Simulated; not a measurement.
# F4Ni2, LC-ωPBE: a self-consistent calculation at fixed positions

Program: an electronic-structure code (development build), plane waves with its own PAW datasets. The cell matches entry 2100984 of the Crystallography Open Database, at 0.999 times its volume per atom.

## Input

Lengths are in Å, energies in eV and positions fractional. Keys for the starting density, mixing and convergence are left out.

```yaml
crystal:
  lattice:
    - [4.64819113, 0.0, 0.0]
    - [0.0, 4.64819113, 0.0]
    - [0.0, 0.0, 3.08259935]
  atoms:
    - { symbol: F, position: [0.30369, 0.30369, 0.0] }
    - { symbol: F, position: [0.19631, 0.80369, 0.5] }
    - { symbol: F, position: [0.69631, 0.69631, 0.0] }
    - { symbol: F, position: [0.80369, 0.19631, 0.5] }
    - { symbol: Ni, position: [0.0, 0.0, 0.0], spin: 2.0 }
    - { symbol: Ni, position: [0.5, 0.5, 0.5], spin: 2.0 }
kpoints:
  mp_grid: { grid: [2, 2, 2], shift: [0, 0, 0] }
magnetization:
  spin_polarized: true
scf:
  occupations: { method: methfessel_paxton, width: 0.0124 }
  lower_state_search: full
hamiltonian:
  pseudopotentials: { kind: paw }
  xc: lc_wpbe
basis:
  ecutwfc: 420
```

## Result

The hybrid ran on the mesh above. Its free energy and density were then corrected to a 4×4×6 mesh, by adding the change that a PBE run showed between the two meshes.

- Free energy: -14919.1263 eV per cell, -2486.5211 eV per atom (its zero depends on the PAW datasets)
- Valence electrons: 64
- Spin: collinear
- Total spin moment of the cell: about 0.0 μB

Electrons near each atom are the smooth valence density's integral over a sphere (radii in Å: F 0.96, Ni 1.38). The spheres may overlap, only waves up to 11 Å⁻¹ are summed, and the values aren't ionic charges. The spin moments are the program's own, from other spheres that don't overlap.

| Atom | Electrons | Spin moment, μB |
|---|---|---|
| F 1 | 6.76 | 0.04 |
| F 2 | 6.76 | -0.04 |
| F 3 | 6.76 | 0.04 |
| F 4 | 6.76 | -0.04 |
| Ni 5 | 17.56 | -1.75 |
| Ni 6 | 17.56 | 1.75 |

Long-wave Fourier components of the smooth valence density, as its integral over the cell times exp(-iG·r), in electrons:

| h k l | d, Å | Re | Im |
|---|---|---|---|
| 1 1 0 | 3.287 | 30.2 | 0.00 |
| 1 -1 0 | 3.287 | 30.2 | 0.00 |
| 0 1 1 | 2.569 | 18.2 | 0.00 |
| 0 1 -1 | 2.569 | 18.2 | 0.00 |
| 1 0 1 | 2.569 | 18.2 | 0.00 |
| 1 0 -1 | 2.569 | 18.2 | 0.00 |
| 0 2 0 | 2.324 | 8.99 | 0.00 |
| 2 0 0 | 2.324 | 8.99 | 0.00 |
| 1 1 1 | 2.248 | -16.0 | 0.00 |
| 1 1 -1 | 2.248 | -16.0 | 0.00 |
| 1 -1 1 | 2.248 | 16.0 | 0.00 |
| 1 -1 -1 | 2.248 | 16.0 | 0.00 |
| 1 2 0 | 2.079 | 9.82 | 0.00 |
| 1 -2 0 | 2.079 | -9.82 | 0.00 |

This state isn't known to be the ground state.
